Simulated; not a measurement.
# Sb8Mn8Ni, r2SCAN: a self-consistent calculation at fixed positions

Program: an electronic-structure code (development build), plane waves with its own PAW datasets. The cell is a crystal's, with a point defect. It was generated, and needn't be a real material.

## Input

Lengths are in Å, energies in eV and positions fractional. Keys for the starting density, mixing and convergence are left out.

```yaml
crystal:
  lattice:
    - [2.126571, 3.686272, -5.959535]
    - [-4.261295, 7.38067, 0.002117]
    - [4.259488, 0.000666, 5.962216]
  atoms:
    - { symbol: Sb, position: [0.047078, 0.355114, 0.31715] }
    - { symbol: Sb, position: [0.06048, 0.808346, 0.257806] }
    - { symbol: Sb, position: [0.538085, 0.060444, 0.797349] }
    - { symbol: Sb, position: [0.54434, 0.576233, 0.808176] }
    - { symbol: Sb, position: [0.437469, 0.440974, 0.177054] }
    - { symbol: Sb, position: [0.459325, 0.944011, 0.184272] }
    - { symbol: Sb, position: [0.910774, 0.217605, 0.682052] }
    - { symbol: Sb, position: [0.958315, 0.683797, 0.703556] }
    - { symbol: Mn, position: [0.004688, 0.982171, 0.965968] }
    - { symbol: Mn, position: [0.968654, 0.493998, 0.993812] }
    - { symbol: Mn, position: [0.525472, 0.213879, 0.492999] }
    - { symbol: Mn, position: [0.523174, 0.72877, 0.506629] }
    - { symbol: Mn, position: [0.212307, 0.375578, 0.705113] }
    - { symbol: Mn, position: [0.197088, 0.895591, 0.716251] }
    - { symbol: Mn, position: [0.72336, 0.144545, 0.243741] }
    - { symbol: Mn, position: [0.72942, 0.620964, 0.234937] }
    - { symbol: Ni, position: [0.632796, 0.841697, 0.963648] }
kpoints:
  mp_grid: { grid: [3, 3, 3], shift: [0.5, 0.5, 0.5] }
magnetization:
  spin_polarized: false
scf:
  occupations: { method: fermi_dirac }
  lower_state_search: "off"
hamiltonian:
  pseudopotentials: { kind: paw }
  xc: r2scan
basis:
  ecutwfc: 500
```

## Result

- Free energy: -89053.7421 eV per cell, -5238.4554 eV per atom (its zero depends on the PAW datasets)
- Energy extrapolated to zero smearing: -89053.1121 eV per cell
- Valence electrons: 258
- k-points at the start of the run: 14
- Spin: not polarised

Electrons near each atom are the smooth valence density's integral over a sphere (radii in Å: Sb 1.40, Mn 1.40, Ni 1.38). The spheres may overlap, only waves up to 11 Å⁻¹ are summed, and the values aren't ionic charges.

| Atom | Electrons |
|---|---|
| Sb 1 | 13.13 |
| Sb 2 | 13.03 |
| Sb 3 | 13.19 |
| Sb 4 | 13.19 |
| Sb 5 | 13.02 |
| Sb 6 | 13.17 |
| Sb 7 | 13.17 |
| Sb 8 | 13.08 |
| Mn 9 | 14.18 |
| Mn 10 | 14.30 |
| Mn 11 | 14.29 |
| Mn 12 | 14.15 |
| Mn 13 | 14.29 |
| Mn 14 | 14.14 |
| Mn 15 | 14.23 |
| Mn 16 | 14.28 |
| Ni 17 | 18.13 |

Long-wave Fourier components of the smooth valence density, as its integral over the cell times exp(-iG·r), in electrons:

| h k l | d, Å | Re | Im |
|---|---|---|---|
| 0 1 0 | 8.027 | 4.59 | 15.0 |
| 0 0 1 | 6.274 | 15.5 | 6.85 |
| 1 0 0 | 6.269 | -9.21 | 19.7 |
| 1 0 -1 | 5.961 | -9.62 | 5.43 |
| 1 1 -1 | 5.811 | -16.8 | -0.90 |
| 0 1 -1 | 5.430 | 12.2 | 13.9 |
| 1 1 0 | 5.429 | -19.2 | -3.08 |
| 0 1 1 | 4.567 | 5.87 | 27.0 |
| 1 -1 0 | 4.564 | -6.23 | 9.50 |
| 1 -1 -1 | 4.163 | 13.7 | 0.07 |
| 0 2 0 | 4.013 | -1.60 | 12.5 |
| 1 2 -1 | 4.012 | -16.1 | -9.39 |
| 0 2 -1 | 3.689 | 50.3 | 17.8 |
| 1 2 0 | 3.689 | 51.1 | 3.86 |

This state isn't known to be the ground state.
